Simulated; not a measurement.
# LaAs, a composed functional: a self-consistent calculation at fixed positions

Program: an electronic-structure code (development build), plane waves with its own PAW datasets. The cell is a known structure type with other elements put in, then strained and with its atoms displaced. It was generated, and needn't be a real material.

## Input

Lengths are in Å, energies in eV and positions fractional. Keys for the starting density, mixing and convergence are left out.

```yaml
crystal:
  lattice:
    - [0.012027, 2.959064, 2.978118]
    - [2.919903, 0.008223, 2.981922]
    - [2.902842, 2.945807, 0.025284]
  atoms:
    - { symbol: La, position: [0.970358, 0.010208, 0.010457] }
    - { symbol: As, position: [0.491497, 0.506681, 0.4896] }
kpoints:
  mp_grid: { grid: [5, 5, 5], shift: [0.0, 0.0, 0.5] }
magnetization:
  spin_polarized: false
scf:
  occupations: { method: gaussian, width: 0.2643 }
  lower_state_search: "off"
hamiltonian:
  pseudopotentials: { kind: paw }
  xc: { exchange: r2scan, correlation: pbesol }
basis:
  ecutwfc: 500
```

## Result

- Free energy: -11148.5537 eV per cell, -5574.2769 eV per atom (its zero depends on the PAW datasets)
- Energy extrapolated to zero smearing: -11148.5532 eV per cell
- Valence electrons: 26
- k-points at the start of the run: 63
- Spin: not polarised

Electrons near each atom are the smooth valence density's integral over a sphere (radii in Å: La 1.40, As 1.40). The spheres may overlap, only waves up to 11 Å⁻¹ are summed, and the values aren't ionic charges.

| Atom | Electrons |
|---|---|
| La 1 | 8.28 |
| As 2 | 14.44 |

Long-wave Fourier components of the smooth valence density, as its integral over the cell times exp(-iG·r), in electrons:

| h k l | d, Å | Re | Im |
|---|---|---|---|
| 1 1 1 | 3.412 | -6.14 | -0.57 |
| 0 1 0 | 3.400 | -6.17 | 0.15 |
| 1 0 0 | 3.394 | -6.24 | 0.32 |
| 0 0 1 | 3.373 | -6.16 | -1.04 |
| 1 1 0 | 2.967 | 14.0 | 0.58 |
| 1 0 1 | 2.948 | 13.9 | 1.66 |
| 0 1 1 | 2.905 | 13.7 | -0.23 |
| 2 1 1 | 2.099 | 9.02 | 1.38 |
| 1 2 1 | 2.086 | 9.04 | 0.25 |
| 0 1 -1 | 2.084 | 9.00 | -0.79 |
| 1 -1 0 | 2.071 | 8.86 | 1.10 |
| 1 1 2 | 2.067 | 8.86 | 1.02 |
| 1 0 -1 | 2.066 | 8.87 | 0.32 |
| 2 2 1 | 1.793 | -5.39 | -0.39 |

This state isn't known to be the ground state.
